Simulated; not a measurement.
# Ca2H2I2, r2SCAN: a self-consistent calculation at fixed positions

Program: an electronic-structure code (development build), plane waves with its own PAW datasets. The cell is a known structure type with other elements put in, then strained and with its atoms displaced. It was generated, and needn't be a real material.

## Input

Lengths are in Å, energies in eV and positions fractional. Keys for the starting density, mixing and convergence are left out.

```yaml
crystal:
  lattice:
    - [4.396549, 0.054009, 0.06559]
    - [0.054009, 4.210396, 0.097701]
    - [0.126798, 0.188875, 8.265041]
  atoms:
    - { symbol: Ca, position: [0.013545, 0.522998, 0.215432] }
    - { symbol: Ca, position: [0.521379, 0.944515, 0.781998] }
    - { symbol: H, position: [0.971065, 0.006285, 0.995204] }
    - { symbol: H, position: [0.465468, 0.498513, 0.9883] }
    - { symbol: I, position: [0.000234, 0.518136, 0.727282] }
    - { symbol: I, position: [0.52321, 0.999834, 0.30032] }
kpoints:
  mp_grid: { grid: [4, 4, 2], shift: [0.0, 0.0, 0.0] }
magnetization:
  spin_polarized: false
scf:
  occupations: { method: fermi_dirac }
  lower_state_search: "off"
hamiltonian:
  pseudopotentials: { kind: paw }
  xc: r2scan
basis:
  ecutwfc: 500
```

## Result

- Free energy: -18736.3509 eV per cell, -3122.7251 eV per atom (its zero depends on the PAW datasets)
- Energy extrapolated to zero smearing: -18736.3509 eV per cell
- Valence electrons: 56
- k-points at the start of the run: 20
- Spin: not polarised

Electrons near each atom are the smooth valence density's integral over a sphere (radii in Å: Ca 1.40, H 0.66, I 1.40). The spheres may overlap, only waves up to 11 Å⁻¹ are summed, and the values aren't ionic charges.

| Atom | Electrons |
|---|---|
| Ca 1 | 8.30 |
| Ca 2 | 8.38 |
| H 3 | 0.60 |
| H 4 | 0.60 |
| I 5 | 15.22 |
| I 6 | 15.19 |

Long-wave Fourier components of the smooth valence density, as its integral over the cell times exp(-iG·r), in electrons:

| h k l | d, Å | Re | Im |
|---|---|---|---|
| 0 0 1 | 8.256 | -1.27 | 0.79 |
| 1 0 0 | 4.394 | 0.17 | 2.22 |
| 0 1 0 | 4.206 | -0.24 | 4.91 |
| 0 0 2 | 4.128 | -32.9 | 3.85 |
| 1 0 1 | 3.927 | 2.41 | 10.2 |
| 1 0 -1 | 3.832 | 1.83 | -11.2 |
| 0 1 1 | 3.819 | -4.88 | -10.7 |
| 0 1 -1 | 3.681 | 0.46 | 11.3 |
| 1 1 0 | 3.076 | -29.9 | 3.06 |
| 1 0 2 | 3.054 | -3.01 | -15.2 |
| 0 1 2 | 3.015 | 1.60 | 9.56 |
| 1 -1 0 | 3.003 | -28.9 | 2.93 |
| 1 0 -2 | 2.965 | -0.20 | 11.8 |
| 1 1 1 | 2.934 | 6.40 | -0.69 |

This state isn't known to be the ground state.
